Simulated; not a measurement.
# Cu3O7SmCa2, PBE: a self-consistent calculation at fixed positions

Program: an electronic-structure code (development build), plane waves with its own PAW datasets. The cell is a known structure type with other elements put in, then strained and with its atoms displaced. It was generated, and needn't be a real material.

## Input

Lengths are in Å, energies in eV and positions fractional. Keys for the starting density, mixing and convergence are left out.

```yaml
crystal:
  lattice:
    - [3.64811, 0.023303, 0.028544]
    - [0.023642, 3.768447, -0.028571]
    - [0.086997, -0.085829, 11.628955]
  atoms:
    - { symbol: Cu, position: [0.024094, 0.980444, 0.009051] }
    - { symbol: O, position: [0.023176, 0.542648, 0.00083] }
    - { symbol: Sm, position: [0.469284, 0.481227, 0.494042] }
    - { symbol: O, position: [0.480864, 0.011929, 0.357706] }
    - { symbol: O, position: [0.476969, 0.005624, 0.644469] }
    - { symbol: O, position: [0.015562, 0.557053, 0.350443] }
    - { symbol: O, position: [0.025197, 0.497839, 0.650012] }
    - { symbol: Cu, position: [0.01128, 0.990743, 0.348263] }
    - { symbol: Cu, position: [0.009123, 0.009489, 0.638441] }
    - { symbol: O, position: [0.987225, 0.042288, 0.175927] }
    - { symbol: O, position: [0.006785, 0.007335, 0.841295] }
    - { symbol: Ca, position: [0.510283, 0.565509, 0.181155] }
    - { symbol: Ca, position: [0.497806, 0.541908, 0.829848] }
kpoints:
  mp_grid: { grid: [5, 5, 2], shift: [0.5, 0.5, 0.0] }
magnetization:
  spin_polarized: false
scf:
  occupations: { method: fermi_dirac }
  lower_state_search: "off"
hamiltonian:
  pseudopotentials: { kind: paw }
  xc: pbe
basis:
  ecutwfc: 420
```

## Result

- Free energy: -35723.9738 eV per cell, -2747.9980 eV per atom (its zero depends on the PAW datasets)
- Energy extrapolated to zero smearing: -35723.5965 eV per cell
- Valence electrons: 135
- k-points at the start of the run: 26
- Spin: not polarised

Electrons near each atom are the smooth valence density's integral over a sphere (radii in Å: Cu 1.40, O 0.95, Sm 1.40, Ca 1.40). The spheres may overlap, only waves up to 11 Å⁻¹ are summed, and the values aren't ionic charges.

| Atom | Electrons |
|---|---|
| Cu 1 | 19.66 |
| O 2 | 5.73 |
| Sm 3 | 13.73 |
| O 4 | 5.78 |
| O 5 | 5.73 |
| O 6 | 5.81 |
| O 7 | 5.66 |
| Cu 8 | 20.52 |
| Cu 9 | 19.91 |
| O 10 | 5.62 |
| O 11 | 5.56 |
| Ca 12 | 8.39 |
| Ca 13 | 8.35 |

Long-wave Fourier components of the smooth valence density, as its integral over the cell times exp(-iG·r), in electrons:

| h k l | d, Å | Re | Im |
|---|---|---|---|
| 0 0 1 | 11.627 | -13.3 | -3.13 |
| 0 0 2 | 5.814 | 5.86 | -0.44 |
| 0 0 3 | 3.876 | 34.5 | 2.50 |
| 0 1 0 | 3.768 | 29.5 | 5.98 |
| 1 0 0 | 3.648 | 38.4 | -9.12 |
| 0 1 -1 | 3.600 | -2.14 | 6.72 |
| 0 1 1 | 3.569 | 3.22 | 3.32 |
| 1 0 1 | 3.496 | 11.4 | 0.39 |
| 1 0 -1 | 3.465 | 9.57 | 3.22 |
| 0 1 -2 | 3.184 | -0.62 | 2.61 |
| 0 1 2 | 3.140 | -6.72 | -2.71 |
| 1 0 2 | 3.111 | 4.93 | -6.76 |
| 1 0 -2 | 3.068 | 3.95 | -0.86 |
| 0 0 4 | 2.907 | -20.5 | -4.58 |

This state isn't known to be the ground state.
